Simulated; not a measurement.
# CeAu3Ru, ωPBEh: a self-consistent calculation at fixed positions

Program: an electronic-structure code (development build), plane waves with its own PAW datasets. The cell is a known structure type with other elements put in, at an estimated volume. It was generated, and needn't be a real material.

## Input

Lengths are in Å, energies in eV and positions fractional. Keys for the starting density, mixing and convergence are left out.

```yaml
crystal:
  lattice:
    - [4.484133, 0.0, 0.0]
    - [0.0, 4.484133, 0.0]
    - [0.0, 0.0, 4.484133]
  atoms:
    - { symbol: Ce, position: [0.0, 0.0, 0.0] }
    - { symbol: Au, position: [0.0, 0.5, 0.5] }
    - { symbol: Au, position: [0.5, 0.0, 0.5] }
    - { symbol: Au, position: [0.5, 0.5, 0.0] }
    - { symbol: Ru, position: [0.5, 0.5, 0.5] }
kpoints:
  mp_grid: { grid: [2, 2, 2], shift: [0, 0, 0] }
magnetization:
  spin_polarized: false
scf:
  occupations: { method: fermi_dirac }
hamiltonian:
  pseudopotentials: { kind: paw }
  xc: wpbeh
basis:
  ecutwfc: 420
```

## Result

The hybrid ran on the mesh above. Its free energy and density were then corrected to a 4×4×4 mesh, by adding the change that a PBE run showed between the two meshes.

- Free energy: -51866.7072 eV per cell, -10373.3414 eV per atom (its zero depends on the PAW datasets)
- Valence electrons: 85
- Spin: not polarised

Electrons near each atom are the smooth valence density's integral over a sphere (radii in Å: Ce 1.40, Au 1.40, Ru 1.40). The spheres may overlap, only waves up to 11 Å⁻¹ are summed, and the values aren't ionic charges.

| Atom | Electrons |
|---|---|
| Ce 1 | 9.24 |
| Au 2 | 18.54 |
| Au 3 | 18.54 |
| Au 4 | 18.54 |
| Ru 5 | 16.95 |

Long-wave Fourier components of the smooth valence density, as its integral over the cell times exp(-iG·r), in electrons:

| h k l | d, Å | Re | Im |
|---|---|---|---|
| 0 0 1 | 4.484 | -20.4 | 0.00 |
| 0 1 0 | 4.484 | -20.4 | 0.00 |
| 1 0 0 | 4.484 | -20.4 | 0.00 |
| 0 1 1 | 3.171 | 2.75 | 0.00 |
| 0 1 -1 | 3.171 | 2.75 | 0.00 |
| 1 0 1 | 3.171 | 2.78 | 0.00 |
| 1 0 -1 | 3.171 | 2.78 | 0.00 |
| 1 1 0 | 3.171 | 2.78 | 0.00 |
| 1 -1 0 | 3.171 | 2.78 | 0.00 |
| 1 1 1 | 2.589 | 25.4 | 0.00 |
| 1 1 -1 | 2.589 | 25.4 | 0.00 |
| 1 -1 1 | 2.589 | 25.4 | 0.00 |
| 1 -1 -1 | 2.589 | 25.4 | 0.00 |
| 0 0 2 | 2.242 | 34.4 | 0.00 |

This state isn't known to be the ground state.
